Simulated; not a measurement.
# InSe4, r2SCANh: a self-consistent calculation at fixed positions

Program: an electronic-structure code (development build), plane waves with its own PAW datasets. The system is an isolated atom, molecule or cluster in a periodic box.

## Input

Lengths are in Å, energies in eV and positions fractional. Keys for the starting density, mixing and convergence are left out.

```yaml
crystal:
  lattice:
    - [14.651987, 0.0, 0.0]
    - [0.0, 14.493906, 0.0]
    - [0.0, 0.0, 14.590947]
  atoms:
    - { symbol: In, position: [0.530518923, 0.475698547, 0.506639035] }
    - { symbol: Se, position: [0.366695589, 0.45808598, 0.561048596] }
    - { symbol: Se, position: [0.633304411, 0.414556959, 0.631770376] }
    - { symbol: Se, position: [0.560225772, 0.629304969, 0.475275558] }
    - { symbol: Se, position: [0.54339693, 0.370695031, 0.368229624] }
kpoints:
  mp_grid: { grid: [1, 1, 1], shift: [0, 0, 0] }
magnetization:
  spin_polarized: false
scf:
  occupations: { method: gaussian, width: 0.0929 }
hamiltonian:
  pseudopotentials: { kind: paw }
  xc: r2scanh
total_charge: -1
basis:
  ecutwfc: 500
```

## Result

- Free energy: -27520.9209 eV per cell, -5504.1842 eV per atom (its zero depends on the PAW datasets)
- Valence electrons: 78
- k-points at the start of the run: 1
- Spin: not polarised

Electrons near each atom are the smooth valence density's integral over a sphere (radii in Å: In 1.40, Se 1.40). The spheres may overlap, only waves up to 11 Å⁻¹ are summed, and the values aren't ionic charges.

| Atom | Electrons |
|---|---|
| In 1 | 11.73 |
| Se 2 | 14.76 |
| Se 3 | 14.77 |
| Se 4 | 14.92 |
| Se 5 | 14.77 |

Long-wave Fourier components of the smooth valence density, as its integral over the cell times exp(-iG·r), in electrons:

| h k l | d, Å | Re | Im |
|---|---|---|---|
| 1 0 0 | 14.652 | -63.7 | 12.6 |
| 0 0 1 | 14.591 | -64.5 | 4.02 |
| 0 1 0 | 14.494 | -63.2 | -14.2 |
| 1 0 1 | 10.339 | 52.8 | -6.69 |
| 1 0 -1 | 10.339 | 53.3 | -9.16 |
| 1 1 0 | 10.304 | 53.2 | 2.34 |
| 1 -1 0 | 10.304 | 48.9 | -18.1 |
| 0 1 1 | 10.283 | 53.7 | 0.99 |
| 0 1 -1 | 10.283 | 51.9 | 13.9 |
| 1 1 1 | 8.417 | -40.6 | 2.90 |
| 1 1 -1 | 8.417 | -44.3 | -3.69 |
| 1 -1 1 | 8.417 | -44.3 | 9.19 |
| 1 -1 -1 | 8.417 | -42.5 | 9.11 |
| 2 0 0 | 7.326 | 31.2 | -22.4 |

This state isn't known to be the ground state.
